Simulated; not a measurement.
# PaO2, r2SCAN: a self-consistent calculation at fixed positions

Program: an electronic-structure code (development build), plane waves with its own PAW datasets. The cell is a known structure type with other elements put in, at an estimated volume. It was generated, and needn't be a real material.

## Input

Lengths are in Å, energies in eV and positions fractional. Keys for the starting density, mixing and convergence are left out.

```yaml
crystal:
  lattice:
    - [0.0, 2.759337, 2.759337]
    - [2.759337, 0.0, 2.759337]
    - [2.759337, 2.759337, 0.0]
  atoms:
    - { symbol: Pa, position: [0.0, 0.0, 0.0] }
    - { symbol: O, position: [0.25, 0.25, 0.25] }
    - { symbol: O, position: [0.75, 0.75, 0.75] }
kpoints:
  mp_grid: { grid: [6, 6, 6], shift: [0.0, 0.0, 0.0] }
magnetization:
  spin_polarized: false
scf:
  occupations: { method: fermi_dirac }
  lower_state_search: "off"
hamiltonian:
  pseudopotentials: { kind: paw }
  xc: r2scan
basis:
  ecutwfc: 500
```

## Result

- Free energy: -14801.0270 eV per cell, -4933.6757 eV per atom (its zero depends on the PAW datasets)
- Energy extrapolated to zero smearing: -14800.9788 eV per cell
- Valence electrons: 25
- k-points at the start of the run: 16
- Spin: not polarised

Electrons near each atom are the smooth valence density's integral over a sphere (radii in Å: Pa 1.40, O 0.95). The spheres may overlap, only waves up to 11 Å⁻¹ are summed, and the values aren't ionic charges.

| Atom | Electrons |
|---|---|
| Pa 1 | 9.69 |
| O 2 | 5.77 |
| O 3 | 5.77 |

Long-wave Fourier components of the smooth valence density, as its integral over the cell times exp(-iG·r), in electrons:

| h k l | d, Å | Re | Im |
|---|---|---|---|
| 0 0 1 | 3.186 | 5.23 | 0.00 |
| 0 1 0 | 3.186 | 5.23 | 0.00 |
| 1 0 0 | 3.186 | 5.23 | 0.00 |
| 1 1 1 | 3.186 | 5.23 | 0.00 |
| 0 1 1 | 2.759 | -4.53 | 0.00 |
| 1 0 1 | 2.759 | -4.53 | 0.00 |
| 1 1 0 | 2.759 | -4.53 | 0.00 |
| 0 1 -1 | 1.951 | 7.44 | 0.00 |
| 1 0 -1 | 1.951 | 7.44 | 0.00 |
| 1 1 2 | 1.951 | 7.44 | 0.00 |
| 1 2 1 | 1.951 | 7.44 | 0.00 |
| 1 -1 0 | 1.951 | 7.44 | 0.00 |
| 2 1 1 | 1.951 | 7.44 | 0.00 |
| 0 1 2 | 1.664 | 0.66 | 0.00 |

This state isn't known to be the ground state.
